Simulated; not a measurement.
# Te6Na2K2, PBE: a self-consistent calculation at fixed positions

Program: an electronic-structure code (development build), plane waves with its own PAW datasets. The cell is a known structure type with other elements put in, at an estimated volume. It was generated, and needn't be a real material.

## Input

Lengths are in Å, energies in eV and positions fractional. Keys for the starting density, mixing and convergence are left out.

```yaml
crystal:
  lattice:
    - [-3.805587, 3.805587, 5.044077]
    - [3.805587, -3.805587, 5.044077]
    - [3.805587, 3.805587, -5.044077]
  atoms:
    - { symbol: Te, position: [0.75, 0.25, 0.5] }
    - { symbol: Te, position: [0.25, 0.75, 0.5] }
    - { symbol: Na, position: [0.5, 0.0, 0.5] }
    - { symbol: Na, position: [0.0, 0.5, 0.5] }
    - { symbol: K, position: [0.25, 0.25, 0.0] }
    - { symbol: K, position: [0.75, 0.75, 0.0] }
    - { symbol: Te, position: [0.732, 0.232, 0.964] }
    - { symbol: Te, position: [0.232, 0.268, 0.5] }
    - { symbol: Te, position: [0.268, 0.768, 0.036] }
    - { symbol: Te, position: [0.768, 0.732, 0.5] }
kpoints:
  mp_grid: { grid: [3, 3, 4], shift: [0.5, 0.5, 0.0] }
magnetization:
  spin_polarized: false
scf:
  occupations: { method: fermi_dirac, width: 0.0693 }
  lower_state_search: "off"
hamiltonian:
  pseudopotentials: { kind: paw }
  xc: pbe
basis:
  ecutwfc: 420
```

## Result

- Free energy: -47926.4561 eV per cell, -4792.6456 eV per atom (its zero depends on the PAW datasets)
- Energy extrapolated to zero smearing: -47926.3649 eV per cell
- Valence electrons: 132
- k-points at the start of the run: 14
- Spin: not polarised

Electrons near each atom are the smooth valence density's integral over a sphere (radii in Å: Te 1.40, Na 1.40, K 1.40). The spheres may overlap, only waves up to 11 Å⁻¹ are summed, and the values aren't ionic charges.

| Atom | Electrons |
|---|---|
| Te 1 | 14.05 |
| Te 2 | 14.05 |
| Na 3 | 9.06 |
| Na 4 | 9.06 |
| K 5 | 7.83 |
| K 6 | 7.83 |
| Te 7 | 14.05 |
| Te 8 | 14.05 |
| Te 9 | 14.05 |
| Te 10 | 14.05 |

Long-wave Fourier components of the smooth valence density, as its integral over the cell times exp(-iG·r), in electrons:

| h k l | d, Å | Re | Im |
|---|---|---|---|
| 0 0 1 | 5.382 | -28.7 | 0.00 |
| 1 -1 0 | 5.382 | -28.7 | 0.00 |
| 1 1 -1 | 5.044 | 27.7 | 0.00 |
| 1 -1 1 | 3.806 | 5.22 | 0.00 |
| 1 -1 -1 | 3.806 | 5.22 | 0.00 |
| 0 2 -1 | 3.680 | -4.70 | 0.00 |
| 1 1 0 | 3.680 | -4.69 | 0.00 |
| 1 1 -2 | 3.680 | -4.71 | 0.00 |
| 2 0 -1 | 3.680 | -4.70 | 0.00 |
| 0 1 1 | 3.225 | 8.90 | 0.00 |
| 0 1 -2 | 3.225 | -8.89 | 0.00 |
| 1 0 1 | 3.225 | -8.90 | 0.00 |
| 1 0 -2 | 3.225 | 8.89 | 0.00 |
| 1 -2 0 | 3.225 | -8.90 | 0.00 |

This state isn't known to be the ground state.
